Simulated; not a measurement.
# Cm2O2, PBE with spin-orbit coupling: a self-consistent calculation at fixed positions

Program: an electronic-structure code (development build), plane waves with its own PAW datasets. The cell is strained, with displaced atoms. It was generated, and needn't be a real material.

## Input

Lengths are in Å, energies in eV and positions fractional. Keys for the starting density, mixing and convergence are left out.

```yaml
crystal:
  lattice:
    - [-2.544965, 5.140978, 2.561311]
    - [2.572269, -0.004838, 2.598292]
    - [2.544885, 2.559175, 0.022547]
  atoms:
    - { symbol: Cm, position: [0.989376, 0.045526, 0.105277], spin: 7, spin_axis: [0.70511, 0.70907, 0.00625] }
    - { symbol: Cm, position: [0.49558, 0.479955, 0.958597], spin: 7, spin_axis: [0.70511, 0.70907, 0.00625] }
    - { symbol: O, position: [0.23581, 0.685969, 0.428811] }
    - { symbol: O, position: [0.68971, 0.085086, 0.647127] }
kpoints:
  mp_grid: { grid: [3, 6, 6], shift: [0.0, 0.5, 0.0] }
magnetization:
  noncollinear: true
  spin_orbit: true
scf:
  occupations: { method: fermi_dirac, width: 0.0105 }
hamiltonian:
  pseudopotentials: { kind: paw_fr }
  xc: pbe
basis:
  ecutwfc: 420
```

## Result

- Free energy: -33752.0733 eV per cell, -8438.0183 eV per atom (its zero depends on the PAW datasets)
- Energy extrapolated to zero smearing: -33752.0727 eV per cell
- Valence electrons: 48
- k-points at the start of the run: 108
- Spin: spinor wavefunctions
- Total spin moment of the cell: about (0.3, -1.4, -0.2) μB

Electrons near each atom are the smooth valence density's integral over a sphere (radii in Å: Cm 1.40, O 0.95). The spheres may overlap, only waves up to 11 Å⁻¹ are summed, and the values aren't ionic charges. The spin moments are the program's own, under a smooth weight round each atom that overlaps its neighbours', so an atom can show some of a neighbour's spin and they needn't add up to the total.

| Atom | Electrons | Spin moment (x, y, z), μB |
|---|---|---|
| Cm 1 | 15.52 | -4.29, -2.10, -2.97 |
| Cm 2 | 15.61 | 4.67, 0.87, 2.85 |
| O 3 | 5.65 | -0.04, -0.04, -0.04 |
| O 4 | 5.71 | 0.13, 0.01, 0.08 |

Long-wave Fourier components of the smooth valence density, as the integral over the cell of the density times exp(-iG·r), in electrons:

| h k l | d, Å | Re | Im |
|---|---|---|---|
| 1 0 0 | 5.906 | -1.57 | 0.21 |
| 0 1 0 | 3.118 | 1.76 | -2.17 |
| 0 1 1 | 3.091 | -0.53 | -10.3 |
| 1 0 1 | 3.084 | -6.04 | -8.31 |
| 1 -1 0 | 2.982 | 10.7 | 6.45 |
| 1 1 1 | 2.974 | 8.19 | -9.21 |
| 2 0 0 | 2.953 | 11.2 | -2.04 |
| 0 0 1 | 2.939 | 9.95 | -1.76 |
| 1 1 0 | 2.578 | 20.0 | 5.36 |
| 2 0 1 | 2.566 | 21.8 | 0.18 |
| 1 -1 -1 | 2.551 | 18.4 | 2.26 |
| 2 1 1 | 2.365 | -1.84 | -8.83 |
| 2 -1 0 | 2.360 | -0.81 | 3.47 |
| 1 0 -1 | 2.333 | 3.23 | 8.77 |

This state isn't known to be the ground state. An open f shell has many self-consistent states, and a run often ends in a higher one.
